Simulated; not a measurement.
# TlGeS2, r2SCAN: a self-consistent calculation at fixed positions

Program: an electronic-structure code (development build), plane waves with its own PAW datasets. The cell is a known structure type with other elements put in, at an estimated volume. It was generated, and needn't be a real material.

## Input

Lengths are in Å, energies in eV and positions fractional. Keys for the starting density, mixing and convergence are left out.

```yaml
crystal:
  lattice:
    - [1.936325, 3.353808, 0.0]
    - [-1.936325, 3.353808, 0.0]
    - [0.0, -2.235872, 6.879513]
  atoms:
    - { symbol: Tl, position: [0.5, 0.5, 0.5] }
    - { symbol: Ge, position: [0.0, 0.0, 0.0] }
    - { symbol: S, position: [0.2624, 0.2624, 0.7872] }
    - { symbol: S, position: [0.7376, 0.7376, 0.2128] }
kpoints:
  mp_grid: { grid: [5, 5, 3], shift: [0.0, 0.0, 0.5] }
magnetization:
  spin_polarized: false
scf:
  occupations: { method: fermi_dirac }
  lower_state_search: "off"
hamiltonian:
  pseudopotentials: { kind: paw }
  xc: r2scan
basis:
  ecutwfc: 500
```

## Result

- Free energy: -17574.0394 eV per cell, -4393.5099 eV per atom (its zero depends on the PAW datasets)
- Energy extrapolated to zero smearing: -17574.0064 eV per cell
- Valence electrons: 39
- k-points at the start of the run: 24
- Spin: not polarised

Electrons near each atom are the smooth valence density's integral over a sphere (radii in Å: Tl 1.40, Ge 1.40, S 1.32). The spheres may overlap, only waves up to 11 Å⁻¹ are summed, and the values aren't ionic charges.

| Atom | Electrons |
|---|---|
| Tl 1 | 11.19 |
| Ge 2 | 12.55 |
| S 3 | 5.23 |
| S 4 | 5.23 |

Long-wave Fourier components of the smooth valence density, as its integral over the cell times exp(-iG·r), in electrons:

| h k l | d, Å | Re | Im |
|---|---|---|---|
| 0 0 1 | 6.880 | 3.87 | 0.00 |
| 0 0 2 | 3.440 | 12.4 | 0.00 |
| 0 1 0 | 3.310 | 1.96 | 0.00 |
| 1 0 0 | 3.310 | 1.96 | 0.00 |
| 1 1 -1 | 3.310 | 1.96 | 0.00 |
| 0 1 -1 | 3.190 | 11.5 | 0.00 |
| 1 0 -1 | 3.190 | 11.5 | 0.00 |
| 1 1 0 | 3.190 | 11.5 | 0.00 |
| 0 1 1 | 2.812 | 20.1 | 0.00 |
| 1 0 1 | 2.812 | 20.1 | 0.00 |
| 1 1 -2 | 2.812 | 20.1 | 0.00 |
| 0 1 -2 | 2.603 | 1.46 | 0.00 |
| 1 0 -2 | 2.603 | 1.46 | 0.00 |
| 1 1 1 | 2.603 | 1.46 | 0.00 |

This state isn't known to be the ground state.
